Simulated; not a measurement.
# K6B2P4, a composed functional: a self-consistent calculation at fixed positions

Program: an electronic-structure code (development build), plane waves with its own PAW datasets. The cell is a slab in vacuum. It was generated, and needn't be a real material.

## Input

Lengths are in Å, energies in eV and positions fractional. Keys for the starting density, mixing and convergence are left out.

```yaml
crystal:
  lattice:
    - [8.989093, 0.0, 0.0]
    - [1.596705, -6.251698, 0.0]
    - [0.0, 0.0, 18.664005]
  atoms:
    - { symbol: K, position: [0.665552, 0.22919, 0.2642] }
    - { symbol: K, position: [0.051082, 0.825532, 0.124884] }
    - { symbol: K, position: [0.569275, 0.723372, 0.157966] }
    - { symbol: K, position: [0.180913, 0.120232, 0.295819] }
    - { symbol: B, position: [0.812491, 0.270946, 0.117113] }
    - { symbol: B, position: [0.419602, 0.685083, 0.306317] }
    - { symbol: K, position: [0.931555, 0.617504, 0.328465] }
    - { symbol: K, position: [0.301471, 0.337666, 0.094663] }
    - { symbol: P, position: [0.685199, 0.142122, 0.076193] }
    - { symbol: P, position: [0.941292, 0.387511, 0.160686] }
    - { symbol: P, position: [0.361044, 0.846519, 0.010347] }
    - { symbol: P, position: [0.28638, 0.566844, 0.260576] }
kpoints:
  mp_grid: { grid: [2, 3, 1], shift: [0.0, 0.5, 0.0] }
magnetization:
  spin_polarized: false
scf:
  occupations: { method: fermi_dirac, width: 0.0138 }
  lower_state_search: "off"
hamiltonian:
  pseudopotentials: { kind: paw }
  xc: { exchange: r2scan, correlation: pbe }
basis:
  ecutwfc: 500
```

## Result

- Free energy: -12602.6040 eV per cell, -1050.2170 eV per atom (its zero depends on the PAW datasets)
- Energy extrapolated to zero smearing: -12602.5915 eV per cell
- Valence electrons: 80
- k-points at the start of the run: 4
- Spin: not polarised

Electrons near each atom are the smooth valence density's integral over a sphere (radii in Å: K 1.40, B 1.15, P 1.39). The spheres may overlap, only waves up to 11 Å⁻¹ are summed, and the values aren't ionic charges.

| Atom | Electrons |
|---|---|
| K 1 | 7.82 |
| K 2 | 7.83 |
| K 3 | 7.83 |
| K 4 | 7.83 |
| B 5 | 3.16 |
| B 6 | 2.55 |
| K 7 | 7.81 |
| K 8 | 7.82 |
| P 9 | 4.62 |
| P 10 | 4.74 |
| P 11 | 3.93 |
| P 12 | 4.66 |

Long-wave Fourier components of the smooth valence density, as the integral over the cell of the density times exp(-iG·r), in electrons:

| h k l | d, Å | Re | Im |
|---|---|---|---|
| 0 0 1 | 18.664 | 24.0 | -59.6 |
| 0 0 2 | 9.332 | -21.1 | -19.7 |
| 1 0 0 | 8.710 | 1.13 | -4.78 |
| 1 0 1 | 7.893 | -6.38 | -5.76 |
| 1 0 -1 | 7.893 | -3.81 | 0.85 |
| 1 0 2 | 6.367 | -1.79 | 0.62 |
| 1 0 -2 | 6.367 | -5.36 | -6.05 |
| 0 1 0 | 6.252 | -4.32 | -0.73 |
| 0 0 3 | 6.221 | 2.65 | -2.93 |
| 0 1 1 | 5.928 | 1.05 | 5.17 |
| 0 1 -1 | 5.928 | 4.58 | -6.45 |
| 1 1 0 | 5.805 | 2.72 | -0.24 |
| 1 1 1 | 5.543 | 4.24 | 0.03 |
| 1 1 -1 | 5.543 | 4.79 | 3.63 |

This state isn't known to be the ground state.
